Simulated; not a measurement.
# NbPd3, r2SCAN: a self-consistent calculation at fixed positions

Program: an electronic-structure code (development build), plane waves with its own PAW datasets. The cell is strained, with displaced atoms. It was generated, and needn't be a real material.

## Input

Lengths are in Å, energies in eV and positions fractional. Keys for the starting density, mixing and convergence are left out.

```yaml
crystal:
  lattice:
    - [-0.005379, 3.823517, 0.014457]
    - [3.856976, -0.005379, -0.000666]
    - [1.926483, 1.894201, -3.84944]
  atoms:
    - { symbol: Nb, position: [0.938273, 0.991674, 0.007833] }
    - { symbol: Pd, position: [0.763406, 0.254412, 0.482466] }
    - { symbol: Pd, position: [0.280416, 0.747219, 0.540143] }
    - { symbol: Pd, position: [0.479743, 0.436581, 0.063444] }
kpoints:
  mp_grid: { grid: [5, 5, 5], shift: [0.0, 0.0, 0.5] }
magnetization:
  spin_polarized: false
scf:
  occupations: { method: gaussian, width: 0.1903 }
  lower_state_search: "off"
hamiltonian:
  pseudopotentials: { kind: paw }
  xc: r2scan
basis:
  ecutwfc: 500
```

## Result

- Free energy: -25521.3171 eV per cell, -6380.3293 eV per atom (its zero depends on the PAW datasets)
- Energy extrapolated to zero smearing: -25521.3051 eV per cell
- Valence electrons: 67
- k-points at the start of the run: 63
- Spin: not polarised

Electrons near each atom are the smooth valence density's integral over a sphere (radii in Å: Nb 1.40, Pd 1.40). The spheres may overlap, only waves up to 11 Å⁻¹ are summed, and the values aren't ionic charges.

| Atom | Electrons |
|---|---|
| Nb 1 | 11.53 |
| Pd 2 | 17.79 |
| Pd 3 | 17.75 |
| Pd 4 | 17.83 |

Long-wave Fourier components of the smooth valence density, as its integral over the cell times exp(-iG·r), in electrons:

| h k l | d, Å | Re | Im |
|---|---|---|---|
| 0 0 1 | 3.856 | -5.79 | -3.81 |
| 0 1 1 | 3.450 | -9.20 | 0.31 |
| 0 1 0 | 3.449 | -4.72 | -4.59 |
| 1 0 0 | 3.436 | -6.95 | 1.53 |
| 1 0 1 | 3.415 | 0.74 | 4.77 |
| 1 -1 0 | 2.719 | -5.21 | 1.92 |
| 1 1 1 | 2.712 | -4.30 | 8.08 |
| 1 -1 -1 | 2.228 | 29.7 | 1.70 |
| 1 1 0 | 2.224 | 28.3 | 3.74 |
| 1 -1 1 | 2.216 | 27.1 | -7.38 |
| 1 1 2 | 2.213 | 27.4 | -5.21 |
| 1 0 -1 | 2.141 | -5.38 | -2.12 |
| 0 1 2 | 2.139 | 1.99 | 2.15 |
| 0 1 -1 | 2.139 | 1.73 | -5.21 |

This state isn't known to be the ground state.
